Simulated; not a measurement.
# Ca2S2F2, a composed functional: a self-consistent calculation at fixed positions

Program: an electronic-structure code (development build), plane waves with its own PAW datasets. The cell is a known structure type with other elements put in, at an estimated volume. It was generated, and needn't be a real material.

## Input

Lengths are in Å, energies in eV and positions fractional. Keys for the starting density, mixing and convergence are left out.

```yaml
crystal:
  lattice:
    - [2.892272, 2.945554, 0.0]
    - [2.892272, -2.945554, 0.0]
    - [1.673331, 0.0, -6.805908]
  atoms:
    - { symbol: Ca, position: [0.30035, 0.30035, 0.78892] }
    - { symbol: Ca, position: [0.69965, 0.69965, 0.21108] }
    - { symbol: S, position: [0.86221, 0.86221, 0.61727] }
    - { symbol: S, position: [0.13779, 0.13779, 0.38273] }
    - { symbol: F, position: [0.2581, 0.7419, 0.0] }
    - { symbol: F, position: [0.7419, 0.2581, 0.0] }
kpoints:
  mp_grid: { grid: [3, 3, 2], shift: [0, 0, 0] }
magnetization:
  spin_polarized: false
scf:
  occupations: { method: fermi_dirac }
hamiltonian:
  pseudopotentials: { kind: paw }
  xc:
    exchange: pbe
    correlation: pbe
    exx: { coeff: 0.214, omega: 0.182 }
basis:
  ecutwfc: 420
```

## Result

The hybrid ran on the mesh above. Its free energy and density were then corrected to a 5×5×3 mesh, by adding the change that a PBE run showed between the two meshes.

- Free energy: -7066.1704 eV per cell, -1177.6951 eV per atom (its zero depends on the PAW datasets)
- Valence electrons: 46
- k-points at the start of the run: 8
- Spin: not polarised

Electrons near each atom are the smooth valence density's integral over a sphere (radii in Å: Ca 1.40, S 1.32, F 0.96). The spheres may overlap, only waves up to 11 Å⁻¹ are summed, and the values aren't ionic charges.

| Atom | Electrons |
|---|---|
| Ca 1 | 8.25 |
| Ca 2 | 8.25 |
| S 3 | 5.53 |
| S 4 | 5.53 |
| F 5 | 6.73 |
| F 6 | 6.73 |

Long-wave Fourier components of the smooth valence density, as its integral over the cell times exp(-iG·r), in electrons:

| h k l | d, Å | Re | Im |
|---|---|---|---|
| 0 0 1 | 6.806 | 10.0 | 0.00 |
| 0 1 0 | 4.065 | 0.18 | 0.00 |
| 1 0 0 | 4.065 | 0.18 | 0.00 |
| 0 1 1 | 3.790 | 3.36 | 0.00 |
| 1 0 1 | 3.790 | 3.36 | 0.00 |
| 0 0 2 | 3.403 | 1.51 | 0.00 |
| 0 1 -1 | 3.252 | -12.1 | 0.00 |
| 1 0 -1 | 3.252 | -12.1 | 0.00 |
| 1 -1 0 | 2.946 | 4.84 | 0.00 |
| 0 1 2 | 2.864 | 11.0 | 0.00 |
| 1 0 2 | 2.864 | 11.0 | 0.00 |
| 1 1 0 | 2.809 | 1.32 | 0.00 |
| 1 -1 1 | 2.703 | -11.0 | 0.00 |
| 1 -1 -1 | 2.703 | -11.0 | 0.00 |

This state isn't known to be the ground state.
